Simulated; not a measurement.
# CsGaF6, LDA with spin-orbit coupling: a self-consistent calculation at fixed positions

Program: an electronic-structure code (development build), plane waves with its own PAW datasets. The cell is a known structure type with other elements put in, then strained and with its atoms displaced. It was generated, and needn't be a real material.

## Input

Lengths are in Å, energies in eV and positions fractional. Keys for the starting density, mixing and convergence are left out.

```yaml
crystal:
  lattice:
    - [3.873849, 2.236879, 2.685669]
    - [-3.875957, 2.213804, 2.707813]
    - [-0.021037, -4.422378, 2.673287]
  atoms:
    - { symbol: Cs, position: [0.496398, 0.491796, 0.489873] }
    - { symbol: Ga, position: [0.009209, 0.998561, 0.016484] }
    - { symbol: F, position: [0.178438, 0.242431, 0.927929] }
    - { symbol: F, position: [0.897598, 0.196837, 0.246756] }
    - { symbol: F, position: [0.287487, 0.913926, 0.216393] }
    - { symbol: F, position: [0.785227, 0.717228, 0.075347] }
    - { symbol: F, position: [0.072042, 0.813518, 0.709833] }
    - { symbol: F, position: [0.722896, 0.09822, 0.818992] }
kpoints:
  mp_grid: { grid: [4, 4, 4], shift: [0.5, 0.0, 0.0] }
magnetization:
  noncollinear: true
  spin_orbit: true
scf:
  occupations: { method: gaussian, width: 0.0384 }
hamiltonian:
  pseudopotentials: { kind: paw_fr }
  xc: lda
basis:
  ecutwfc: 420
```

## Result

- Free energy: -13974.9323 eV per cell, -1746.8665 eV per atom (its zero depends on the PAW datasets)
- Energy extrapolated to zero smearing: -13974.9190 eV per cell
- Valence electrons: 64
- k-points at the start of the run: 32
- Spin: spinor wavefunctions, with every site's spin moment under 0.01 μB

Electrons near each atom are the smooth valence density's integral over a sphere (radii in Å: Cs 1.40, Ga 1.40, F 0.96). The spheres may overlap, only waves up to 11 Å⁻¹ are summed, and the values aren't ionic charges.

| Atom | Electrons |
|---|---|
| Cs 1 | 6.63 |
| Ga 2 | 15.40 |
| F 3 | 6.75 |
| F 4 | 6.67 |
| F 5 | 6.61 |
| F 6 | 6.57 |
| F 7 | 6.57 |
| F 8 | 6.54 |

Long-wave Fourier components of the smooth valence density, as its integral over the cell times exp(-iG·r), in electrons:

| h k l | d, Å | Re | Im |
|---|---|---|---|
| 0 1 0 | 5.165 | 19.5 | -0.89 |
| 1 0 0 | 5.156 | 17.6 | 0.83 |
| 0 0 1 | 5.112 | 19.1 | -2.30 |
| 1 -1 0 | 3.875 | 14.8 | -1.28 |
| 1 0 -1 | 3.857 | 15.9 | 1.18 |
| 0 1 -1 | 3.837 | 15.6 | -1.78 |
| 0 1 1 | 3.459 | 15.4 | -2.51 |
| 1 1 0 | 3.459 | 15.9 | -2.63 |
| 1 0 1 | 3.439 | 14.8 | 2.39 |
| 1 -1 -1 | 3.100 | 11.3 | 1.24 |
| 1 1 -1 | 3.081 | 12.0 | -2.19 |
| 1 -1 1 | 3.076 | 13.6 | 2.13 |
| 1 1 1 | 2.689 | -15.9 | -3.41 |
| 0 2 0 | 2.583 | -2.47 | -1.90 |

A later search on this cell and these settings reached a lower state, so the state above isn't the ground state.
